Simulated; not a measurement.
# As2Fe2S6, a composed functional: a self-consistent calculation at fixed positions

Program: an electronic-structure code (development build), plane waves with its own PAW datasets. The cell is a known structure type with other elements put in, then strained and with its atoms displaced. It was generated, and needn't be a real material.

## Input

Lengths are in Å, energies in eV and positions fractional. Keys for the starting density, mixing and convergence are left out.

```yaml
crystal:
  lattice:
    - [6.177103, -0.011207, -0.030829]
    - [3.098259, -5.228174, -0.076823]
    - [2.118179, -0.08107, -6.773027]
  atoms:
    - { symbol: As, position: [0.038459, 0.045777, 0.846299] }
    - { symbol: As, position: [0.927724, 0.024927, 0.182244] }
    - { symbol: Fe, position: [0.344315, 0.32002, 0.997222] }
    - { symbol: Fe, position: [0.669753, 0.6516, 0.973277] }
    - { symbol: S, position: [0.760763, 0.97874, 0.787848] }
    - { symbol: S, position: [0.254295, 0.024189, 0.238799] }
    - { symbol: S, position: [0.440366, 0.630924, 0.7419] }
    - { symbol: S, position: [0.95153, 0.659526, 0.252231] }
    - { symbol: S, position: [0.524046, 0.391582, 0.253676] }
    - { symbol: S, position: [0.101052, 0.320436, 0.746366] }
kpoints:
  mp_grid: { grid: [4, 4, 3], shift: [0.5, 0.0, 0.5] }
magnetization:
  spin_polarized: false
scf:
  occupations: { method: fermi_dirac }
  lower_state_search: "off"
hamiltonian:
  pseudopotentials: { kind: paw }
  xc:
    exchange: { pbe: { weight: 1.0, kappa: 1.184, mu: 0.1648 } }
    correlation: pbe
basis:
  ecutwfc: 420
```

## Result

- Free energy: -23936.4525 eV per cell, -2393.6452 eV per atom (its zero depends on the PAW datasets)
- Energy extrapolated to zero smearing: -23936.2746 eV per cell
- Valence electrons: 98
- k-points at the start of the run: 24
- Spin: not polarised

Electrons near each atom are the smooth valence density's integral over a sphere (radii in Å: As 1.40, Fe 1.40, S 1.32). The spheres may overlap, only waves up to 11 Å⁻¹ are summed, and the values aren't ionic charges.

| Atom | Electrons |
|---|---|
| As 1 | 14.99 |
| As 2 | 14.60 |
| Fe 3 | 15.31 |
| Fe 4 | 15.22 |
| S 5 | 5.40 |
| S 6 | 5.31 |
| S 7 | 5.11 |
| S 8 | 5.29 |
| S 9 | 5.16 |
| S 10 | 5.70 |

Long-wave Fourier components of the smooth valence density, as its integral over the cell times exp(-iG·r), in electrons:

| h k l | d, Å | Re | Im |
|---|---|---|---|
| 0 0 1 | 6.761 | 43.6 | 1.39 |
| 0 1 0 | 5.221 | 8.61 | -6.68 |
| 1 0 0 | 5.135 | 8.49 | 0.88 |
| 1 1 0 | 5.120 | 9.20 | -2.13 |
| 1 1 1 | 4.761 | 8.56 | -4.59 |
| 1 0 1 | 4.703 | 0.58 | 0.29 |
| 0 1 1 | 4.180 | -0.55 | -5.98 |
| 0 1 -1 | 4.087 | -0.35 | -2.03 |
| 1 0 -1 | 3.667 | -5.53 | 2.92 |
| 1 1 -1 | 3.629 | -11.7 | 1.06 |
| 0 0 2 | 3.381 | -5.09 | 7.17 |
| 1 1 2 | 3.264 | -11.9 | -1.61 |
| 1 0 2 | 3.223 | -20.6 | 0.07 |
| 2 1 1 | 3.059 | 41.5 | -0.13 |

This state isn't known to be the ground state.
